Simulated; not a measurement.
# Mg2Br4O, a composed functional: a self-consistent calculation at fixed positions

Program: an electronic-structure code (development build), plane waves with its own PAW datasets. The cell is a crystal's, with a point defect. It was generated, and needn't be a real material.

## Input

Lengths are in Å, energies in eV and positions fractional. Keys for the starting density, mixing and convergence are left out.

```yaml
crystal:
  lattice:
    - [5.736532, 3.478599, 0.080138]
    - [-1.897628, 3.4534, -0.016629]
    - [3.896576, 0.026948, 6.287138]
  atoms:
    - { symbol: Mg, position: [0.997172, 0.005946, 0.00053] }
    - { symbol: Mg, position: [0.493969, 0.498364, 0.001755] }
    - { symbol: Br, position: [0.026871, 0.639489, 0.257721] }
    - { symbol: Br, position: [0.55128, 0.118298, 0.237105] }
    - { symbol: Br, position: [0.445784, 0.881866, 0.758516] }
    - { symbol: Br, position: [0.955, 0.375828, 0.755145] }
    - { symbol: O, position: [0.787872, 0.302174, 0.416438] }
kpoints:
  mp_grid: { grid: [3, 5, 3], shift: [0.5, 0.0, 0.0] }
magnetization:
  spin_polarized: false
scf:
  occupations: { method: methfessel_paxton, width: 0.0206 }
  lower_state_search: "off"
hamiltonian:
  pseudopotentials: { kind: paw }
  xc: { exchange: { slater: 0.15, pbe: 0.85 }, correlation: lda }
basis:
  ecutwfc: 420
```

## Result

- Free energy: -15651.4515 eV per cell, -2235.9216 eV per atom (its zero depends on the PAW datasets)
- Energy extrapolated to zero smearing: -15651.4516 eV per cell
- Valence electrons: 54
- k-points at the start of the run: 23
- Spin: not polarised

Electrons near each atom are the smooth valence density's integral over a sphere (radii in Å: Mg 1.40, Br 1.40, O 0.95). The spheres may overlap, only waves up to 11 Å⁻¹ are summed, and the values aren't ionic charges.

| Atom | Electrons |
|---|---|
| Mg 1 | 8.85 |
| Mg 2 | 8.80 |
| Br 3 | 6.04 |
| Br 4 | 6.14 |
| Br 5 | 6.12 |
| Br 6 | 6.14 |
| O 7 | 5.34 |

Long-wave Fourier components of the smooth valence density, as its integral over the cell times exp(-iG·r), in electrons:

| h k l | d, Å | Re | Im |
|---|---|---|---|
| 0 0 1 | 6.237 | 13.4 | -2.82 |
| 1 0 1 | 5.964 | 1.92 | -5.34 |
| 1 0 0 | 5.844 | 1.57 | 5.80 |
| 0 1 -1 | 3.764 | 3.73 | 2.88 |
| 0 1 0 | 3.744 | -1.06 | -4.91 |
| 1 0 2 | 3.572 | -3.31 | 3.75 |
| 1 0 -1 | 3.495 | -4.61 | -3.61 |
| 1 1 0 | 3.460 | 11.9 | -2.52 |
| 2 0 1 | 3.351 | 12.4 | 0.67 |
| 1 -1 1 | 3.333 | 11.5 | 2.79 |
| 0 0 2 | 3.119 | 4.41 | 4.03 |
| 1 1 1 | 3.031 | 19.7 | 0.21 |
| 1 1 -1 | 3.020 | 1.45 | 4.09 |
| 2 0 2 | 2.982 | 0.34 | -2.21 |

This state isn't known to be the ground state.
